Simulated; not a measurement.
# Os3Ge3Mg3, r2SCAN: a self-consistent calculation at fixed positions

Program: an electronic-structure code (development build), plane waves with its own PAW datasets. The cell is a known structure type with other elements put in, then strained and with its atoms displaced. It was generated, and needn't be a real material.

## Input

Lengths are in Å, energies in eV and positions fractional. Keys for the starting density, mixing and convergence are left out.

```yaml
crystal:
  lattice:
    - [3.434833, 5.854378, -0.031186]
    - [-3.500612, 5.892355, -0.052692]
    - [0.013029, -0.029338, 4.176495]
  atoms:
    - { symbol: Os, position: [0.422275, 0.573838, 0.905099] }
    - { symbol: Os, position: [0.562628, 0.99401, 0.984986] }
    - { symbol: Os, position: [0.052243, 0.383985, 0.058594] }
    - { symbol: Ge, position: [0.01552, 0.950625, 0.962951] }
    - { symbol: Ge, position: [0.281853, 0.380759, 0.520679] }
    - { symbol: Ge, position: [0.687841, 0.723178, 0.503112] }
    - { symbol: Mg, position: [0.727118, 0.265745, 0.394909] }
    - { symbol: Mg, position: [0.228439, 0.919162, 0.492938] }
    - { symbol: Mg, position: [0.978129, 0.751447, 0.463106] }
kpoints:
  mp_grid: { grid: [3, 3, 4], shift: [0.0, 0.0, 0.0] }
magnetization:
  spin_polarized: false
scf:
  occupations: { method: fermi_dirac }
  lower_state_search: "off"
hamiltonian:
  pseudopotentials: { kind: paw }
  xc: r2scan
basis:
  ecutwfc: 500
```

## Result

- Free energy: -52872.1430 eV per cell, -5874.6826 eV per atom (its zero depends on the PAW datasets)
- Energy extrapolated to zero smearing: -52872.0437 eV per cell
- Valence electrons: 120
- k-points at the start of the run: 19
- Spin: not polarised

Electrons near each atom are the smooth valence density's integral over a sphere (radii in Å: Os 1.40, Ge 1.40, Mg 1.40). The spheres may overlap, only waves up to 11 Å⁻¹ are summed, and the values aren't ionic charges.

| Atom | Electrons |
|---|---|
| Os 1 | 14.57 |
| Os 2 | 14.47 |
| Os 3 | 14.52 |
| Ge 4 | 13.10 |
| Ge 5 | 13.08 |
| Ge 6 | 13.06 |
| Mg 7 | 8.88 |
| Mg 8 | 9.20 |
| Mg 9 | 9.66 |

Long-wave Fourier components of the smooth valence density, as its integral over the cell times exp(-iG·r), in electrons:

| h k l | d, Å | Re | Im |
|---|---|---|---|
| 0 1 0 | 6.001 | -1.17 | 9.58 |
| 1 0 0 | 5.943 | 2.14 | -6.34 |
| 1 1 0 | 5.873 | -3.57 | 8.53 |
| 0 0 1 | 4.176 | -1.22 | 0.60 |
| 1 -1 0 | 3.467 | 10.8 | 9.88 |
| 0 1 -1 | 3.448 | 16.4 | -7.46 |
| 1 1 -1 | 3.426 | 6.53 | -7.93 |
| 1 2 0 | 3.425 | 10.1 | 0.12 |
| 1 0 -1 | 3.420 | -6.20 | 5.56 |
| 1 0 1 | 3.414 | 7.80 | -11.7 |
| 0 1 1 | 3.408 | 0.57 | -7.46 |
| 2 1 0 | 3.393 | 8.01 | -4.76 |
| 1 1 1 | 3.381 | 2.89 | 2.64 |
| 0 2 0 | 3.000 | 4.74 | 22.1 |

This state isn't known to be the ground state.
